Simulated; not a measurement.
# Pb2O2Br, a composed functional: a self-consistent calculation at fixed positions

Program: an electronic-structure code (development build), plane waves with its own PAW datasets. The cell is a known structure type with other elements put in, then strained and with its atoms displaced. It was generated, and needn't be a real material.

## Input

Lengths are in Å, energies in eV and positions fractional. Keys for the starting density, mixing and convergence are left out.

```yaml
crystal:
  lattice:
    - [0.055824, 4.02962, 0.010613]
    - [3.828753, 0.055824, -0.095718]
    - [2.10141, 2.025079, -6.638183]
  atoms:
    - { symbol: Pb, position: [0.181208, 0.181548, 0.675929] }
    - { symbol: Pb, position: [0.907634, 0.908063, 0.288803] }
    - { symbol: O, position: [0.71631, 0.236153, 0.486397] }
    - { symbol: O, position: [0.251484, 0.792073, 0.486201] }
    - { symbol: Br, position: [0.553571, 0.547247, 0.984566] }
kpoints:
  mp_grid: { grid: [5, 5, 3], shift: [0.5, 0.5, 0.0] }
magnetization:
  spin_polarized: false
scf:
  occupations: { method: fermi_dirac }
  lower_state_search: "off"
hamiltonian:
  pseudopotentials: { kind: paw }
  xc:
    exchange: { pbe: { weight: 1.0, kappa: 0.674, mu: 0.1234 } }
    correlation: lda
basis:
  ecutwfc: 420
```

## Result

- Free energy: -27569.3587 eV per cell, -5513.8717 eV per atom (its zero depends on the PAW datasets)
- Energy extrapolated to zero smearing: -27569.3227 eV per cell
- Valence electrons: 47
- k-points at the start of the run: 38
- Spin: not polarised

Electrons near each atom are the smooth valence density's integral over a sphere (radii in Å: Pb 1.40, O 0.95, Br 1.40). The spheres may overlap, only waves up to 11 Å⁻¹ are summed, and the values aren't ionic charges.

| Atom | Electrons |
|---|---|
| Pb 1 | 11.96 |
| Pb 2 | 11.97 |
| O 3 | 5.63 |
| O 4 | 5.63 |
| Br 5 | 6.04 |

Long-wave Fourier components of the smooth valence density, as its integral over the cell times exp(-iG·r), in electrons:

| h k l | d, Å | Re | Im |
|---|---|---|---|
| 0 0 1 | 6.590 | -13.7 | -1.32 |
| 1 0 0 | 3.859 | 6.58 | -2.01 |
| 1 0 1 | 3.845 | 5.91 | -0.28 |
| 0 1 1 | 3.722 | 2.99 | -0.68 |
| 0 1 0 | 3.625 | 9.16 | -2.20 |
| 0 0 2 | 3.295 | 0.58 | -0.46 |
| 1 0 -1 | 2.978 | -14.4 | 6.40 |
| 1 0 2 | 2.960 | -18.2 | 0.91 |
| 0 1 2 | 2.957 | -15.7 | 1.25 |
| 0 1 -1 | 2.817 | -15.9 | 6.20 |
| 1 1 1 | 2.814 | 6.28 | -8.04 |
| 1 -1 0 | 2.735 | 7.65 | -1.65 |
| 1 1 2 | 2.618 | 3.26 | 2.79 |
| 1 -1 -1 | 2.562 | 5.74 | 1.02 |

This state isn't known to be the ground state.
